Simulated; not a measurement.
# TmN, a composed functional: a self-consistent calculation at fixed positions

Program: an electronic-structure code (development build), plane waves with its own PAW datasets. The cell is disordered. It was generated, and needn't be a real material.

## Input

Lengths are in Å, energies in eV and positions fractional. Keys for the starting density, mixing and convergence are left out.

```yaml
crystal:
  lattice:
    - [3.149362, -0.078553, -0.156532]
    - [-0.009533, 3.148942, 0.557072]
    - [-0.27504, -0.551929, 2.95285]
  atoms:
    - { symbol: Tm, position: [0.169821, 0.715357, 0.457961] }
    - { symbol: "N", position: [0.703858, 0.195653, 0.108332] }
kpoints:
  mp_grid: { grid: [6, 6, 6], shift: [0.0, 0.5, 0.0] }
magnetization:
  spin_polarized: false
scf:
  occupations: { method: fermi_dirac }
  lower_state_search: "off"
hamiltonian:
  pseudopotentials: { kind: paw }
  xc:
    exchange: { pbe: { weight: 1.0, kappa: 0.61, mu: 0.2702 } }
    correlation: pbe
basis:
  ecutwfc: 420
```

## Result

- Free energy: -13353.0359 eV per cell, -6676.5180 eV per atom (its zero depends on the PAW datasets)
- Energy extrapolated to zero smearing: -13352.8706 eV per cell
- Valence electrons: 28
- k-points at the start of the run: 108
- Spin: not polarised

Electrons near each atom are the smooth valence density's integral over a sphere (radii in Å: Tm 1.40, N 1.02). The spheres may overlap, only waves up to 11 Å⁻¹ are summed, and the values aren't ionic charges.

| Atom | Electrons |
|---|---|
| Tm 1 | 21.01 |
| N 2 | 4.67 |

Long-wave Fourier components of the smooth valence density, as its integral over the cell times exp(-iG·r), in electrons:

| h k l | d, Å | Re | Im |
|---|---|---|---|
| 0 1 0 | 3.195 | -2.29 | 12.5 |
| 1 0 0 | 3.123 | 6.75 | -10.7 |
| 0 0 1 | 2.989 | -12.5 | -6.34 |
| 1 0 -1 | 2.322 | -5.32 | 14.4 |
| 1 -1 0 | 2.277 | -15.0 | -3.51 |
| 0 1 -1 | 2.199 | 1.46 | -13.9 |
| 1 1 0 | 2.192 | 11.4 | 9.68 |
| 0 1 1 | 2.167 | 5.00 | -13.3 |
| 1 0 1 | 2.026 | -7.34 | 10.3 |
| 1 -1 -1 | 1.894 | 9.56 | -0.80 |
| 1 1 -1 | 1.864 | -9.27 | -3.14 |
| 1 -1 1 | 1.738 | 7.50 | 6.17 |
| 1 1 1 | 1.685 | -4.03 | -8.10 |
| 0 2 0 | 1.598 | -8.92 | -4.46 |

This state isn't known to be the ground state.
